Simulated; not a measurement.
# Nd2Fe2S6, PBE: a self-consistent calculation at fixed positions

Program: an electronic-structure code (development build), plane waves with its own PAW datasets. The cell is a known structure type with other elements put in, then strained and with its atoms displaced. It was generated, and needn't be a real material.

## Input

Lengths are in Å, energies in eV and positions fractional. Keys for the starting density, mixing and convergence are left out.

```yaml
crystal:
  lattice:
    - [3.892358, 0.023482, 0.084926]
    - [1.910301, -5.97241, -0.007241]
    - [-0.194439, -0.074479, -9.21702]
  atoms:
    - { symbol: Nd, position: [0.757147, 0.490795, 0.746073] }
    - { symbol: Nd, position: [0.243384, 0.511919, 0.244465] }
    - { symbol: Fe, position: [0.014751, 0.003425, 0.995741] }
    - { symbol: Fe, position: [0.005171, 0.993423, 0.50548] }
    - { symbol: S, position: [0.369111, 0.286924, 0.938215] }
    - { symbol: S, position: [0.656992, 0.7119, 0.44466] }
    - { symbol: S, position: [0.640455, 0.720523, 0.055433] }
    - { symbol: S, position: [0.349873, 0.282511, 0.562176] }
    - { symbol: S, position: [0.102459, 0.828268, 0.753577] }
    - { symbol: S, position: [0.903464, 0.16206, 0.249044] }
kpoints:
  mp_grid: { grid: [5, 3, 2], shift: [0.0, 0.0, 0.5] }
magnetization:
  spin_polarized: false
scf:
  occupations: { method: fermi_dirac }
  lower_state_search: "off"
hamiltonian:
  pseudopotentials: { kind: paw }
  xc: pbe
basis:
  ecutwfc: 420
```

## Result

- Free energy: -29040.7745 eV per cell, -2904.0775 eV per atom (its zero depends on the PAW datasets)
- Energy extrapolated to zero smearing: -29040.0768 eV per cell
- Valence electrons: 96
- k-points at the start of the run: 15
- Spin: not polarised

Electrons near each atom are the smooth valence density's integral over a sphere (radii in Å: Nd 1.40, Fe 1.40, S 1.32). The spheres may overlap, only waves up to 11 Å⁻¹ are summed, and the values aren't ionic charges.

| Atom | Electrons |
|---|---|
| Nd 1 | 11.47 |
| Nd 2 | 11.43 |
| Fe 3 | 15.18 |
| Fe 4 | 15.16 |
| S 5 | 5.22 |
| S 6 | 5.21 |
| S 7 | 5.22 |
| S 8 | 5.21 |
| S 9 | 5.28 |
| S 10 | 5.23 |

Long-wave Fourier components of the smooth valence density, as its integral over the cell times exp(-iG·r), in electrons:

| h k l | d, Å | Re | Im |
|---|---|---|---|
| 0 0 1 | 9.210 | 0.29 | 1.37 |
| 0 1 0 | 5.983 | 7.50 | 0.62 |
| 0 1 1 | 5.054 | -0.10 | -0.21 |
| 0 1 -1 | 4.981 | 0.26 | -1.18 |
| 0 0 2 | 4.605 | 11.8 | -1.25 |
| 1 0 0 | 3.712 | 22.8 | -1.45 |
| 1 1 0 | 3.687 | 22.7 | -1.02 |
| 0 1 2 | 3.678 | 35.3 | 1.06 |
| 0 1 -2 | 3.621 | 35.2 | -0.24 |
| 1 0 -1 | 3.498 | 7.20 | -1.65 |
| 1 1 -1 | 3.465 | -8.46 | -1.36 |
| 1 0 1 | 3.389 | -8.00 | -0.71 |
| 1 1 1 | 3.381 | 9.22 | -0.33 |
| 0 0 3 | 3.070 | -0.41 | 2.41 |

This state isn't known to be the ground state.
